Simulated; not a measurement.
# LaBi2O4K, a composed functional: a self-consistent calculation at fixed positions

Program: an electronic-structure code (development build), plane waves with its own PAW datasets. The cell is a known structure type with other elements put in, then strained and with its atoms displaced. It was generated, and needn't be a real material.

## Input

Lengths are in Å, energies in eV and positions fractional. Keys for the starting density, mixing and convergence are left out.

```yaml
crystal:
  lattice:
    - [3.956732, 0.052912, -0.004693]
    - [0.052912, 3.916015, -0.009288]
    - [-0.011326, -0.022415, 9.435302]
  atoms:
    - { symbol: La, position: [0.96323, 0.018132, 0.992927] }
    - { symbol: Bi, position: [0.580637, 0.407969, 0.739791] }
    - { symbol: Bi, position: [0.473445, 0.494825, 0.275607] }
    - { symbol: O, position: [0.511184, 0.968741, 0.862755] }
    - { symbol: O, position: [0.022442, 0.485152, 0.862973] }
    - { symbol: O, position: [0.507923, 0.02353, 0.158602] }
    - { symbol: O, position: [0.034555, 0.47155, 0.152568] }
    - { symbol: K, position: [0.084508, 0.941114, 0.515881] }
kpoints:
  mp_grid: { grid: [5, 5, 2], shift: [0.5, 0.5, 0.5] }
magnetization:
  spin_polarized: false
scf:
  occupations: { method: fermi_dirac }
  lower_state_search: "off"
hamiltonian:
  pseudopotentials: { kind: paw }
  xc: { exchange: r2scan, correlation: pbe }
basis:
  ecutwfc: 500
```

## Result

- Free energy: -34900.8924 eV per cell, -4362.6116 eV per atom (its zero depends on the PAW datasets)
- Energy extrapolated to zero smearing: -34900.8534 eV per cell
- Valence electrons: 74
- k-points at the start of the run: 25
- Spin: not polarised

Electrons near each atom are the smooth valence density's integral over a sphere (radii in Å: La 1.40, Bi 1.40, O 0.95, K 1.40). The spheres may overlap, only waves up to 11 Å⁻¹ are summed, and the values aren't ionic charges.

| Atom | Electrons |
|---|---|
| La 1 | 8.48 |
| Bi 2 | 12.88 |
| Bi 3 | 12.81 |
| O 4 | 5.79 |
| O 5 | 5.78 |
| O 6 | 5.72 |
| O 7 | 5.73 |
| K 8 | 7.91 |

Long-wave Fourier components of the smooth valence density, as its integral over the cell times exp(-iG·r), in electrons:

| h k l | d, Å | Re | Im |
|---|---|---|---|
| 0 0 1 | 9.435 | 12.6 | 0.60 |
| 0 0 2 | 4.718 | -13.6 | 1.95 |
| 1 0 0 | 3.956 | -7.53 | 0.23 |
| 0 1 0 | 3.915 | -6.64 | -5.35 |
| 1 0 -1 | 3.651 | 8.76 | 1.56 |
| 1 0 1 | 3.645 | -3.67 | 5.13 |
| 0 1 -1 | 3.622 | -0.93 | -4.80 |
| 0 1 1 | 3.610 | 4.78 | -0.85 |
| 0 0 3 | 3.145 | -12.2 | 4.36 |
| 1 0 -2 | 3.034 | 23.0 | -1.63 |
| 1 0 2 | 3.028 | 23.0 | -6.04 |
| 0 1 -2 | 3.020 | 24.4 | 8.46 |
| 0 1 2 | 3.006 | 20.3 | 3.94 |
| 1 1 0 | 2.821 | 5.49 | 2.34 |

This state isn't known to be the ground state.
